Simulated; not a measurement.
# Fe2F2, PBE: a self-consistent calculation at fixed positions

Program: an electronic-structure code (development build), plane waves with its own PAW datasets. The cell is a known structure type with other elements put in, at an estimated volume, with no exact symmetry. It was generated, and needn't be a real material.

## Input

Lengths are in Å, energies in eV and positions fractional. Keys for the starting density, mixing and convergence are left out.

```yaml
crystal:
  lattice:
    - [2.910477, 0.011305, -0.009079]
    - [-1.445448, 2.522741, 0.001]
    - [-0.013502, -0.006078, 4.340864]
  atoms:
    - { symbol: Fe, position: [0.993259, 0.985941, 0.001379], spin: 2.47, spin_axis: [0.99979, 0.0046, 0.01984] }
    - { symbol: Fe, position: [0.011425, 0.007163, 0.501881], spin: 2.47, spin_axis: [0.51702, 0.01446, -0.85585] }
    - { symbol: F, position: [0.32349, 0.651286, 0.255181] }
    - { symbol: F, position: [0.632194, 0.315331, 0.746572] }
kpoints:
  mp_grid: { grid: [7, 7, 4], shift: [0.0, 0.5, 0.5] }
magnetization:
  noncollinear: true
  spin_orbit: false
scf:
  occupations: { method: fermi_dirac, width: 0.0458 }
hamiltonian:
  pseudopotentials: { kind: paw }
  xc: pbe
basis:
  ecutwfc: 420
```

## Result

The moments were held by a constraint that the input above leaves out: spin_locking {"lock_directions": true}.

- Free energy: -10569.9481 eV per cell, -2642.4870 eV per atom (its zero depends on the PAW datasets)
- Energy extrapolated to zero smearing: -10569.9332 eV per cell
- Valence electrons: 46
- k-points at the start of the run: 98
- Spin: spinor wavefunctions
- Total spin moment of the cell: about (4.5, 0.1, -2.5) μB

Electrons near each atom are the smooth valence density's integral over a sphere (radii in Å: Fe 1.40, F 0.96). The spheres may overlap, only waves up to 11 Å⁻¹ are summed, and the values aren't ionic charges. The spin moments are the program's own, under a smooth weight round each atom that overlaps its neighbours', so an atom can show some of a neighbour's spin and they needn't add up to the total.

| Atom | Electrons | Spin moment (x, y, z), μB |
|---|---|---|
| Fe 1 | 16.73 | 2.69, 0.01, -0.03 |
| Fe 2 | 16.89 | 1.45, 0.04, -2.24 |
| F 3 | 6.91 | 0.56, 0.01, -0.32 |
| F 4 | 6.91 | 0.56, 0.01, -0.33 |

Long-wave Fourier components of the smooth valence density, as its integral over the cell times exp(-iG·r), in electrons:

| h k l | d, Å | Re | Im |
|---|---|---|---|
| 0 0 1 | 4.341 | -0.33 | 0.05 |
| 1 0 0 | 2.531 | 15.4 | -1.07 |
| 0 1 0 | 2.528 | 16.0 | -0.05 |
| 1 -1 0 | 2.514 | 16.5 | -0.90 |
| 1 0 -1 | 2.193 | 7.19 | 2.08 |
| 0 1 -1 | 2.187 | -7.39 | 0.40 |
| 0 1 1 | 2.182 | 7.55 | 2.02 |
| 1 0 1 | 2.180 | -6.88 | 0.16 |
| 1 -1 -1 | 2.179 | -7.63 | -0.51 |
| 1 -1 1 | 2.172 | 7.79 | 0.08 |
| 0 0 2 | 2.170 | 9.70 | -0.28 |
| 1 0 -2 | 1.653 | 17.0 | 0.56 |
| 0 1 -2 | 1.649 | 17.0 | 0.96 |
| 1 -1 -2 | 1.646 | 16.7 | -0.08 |
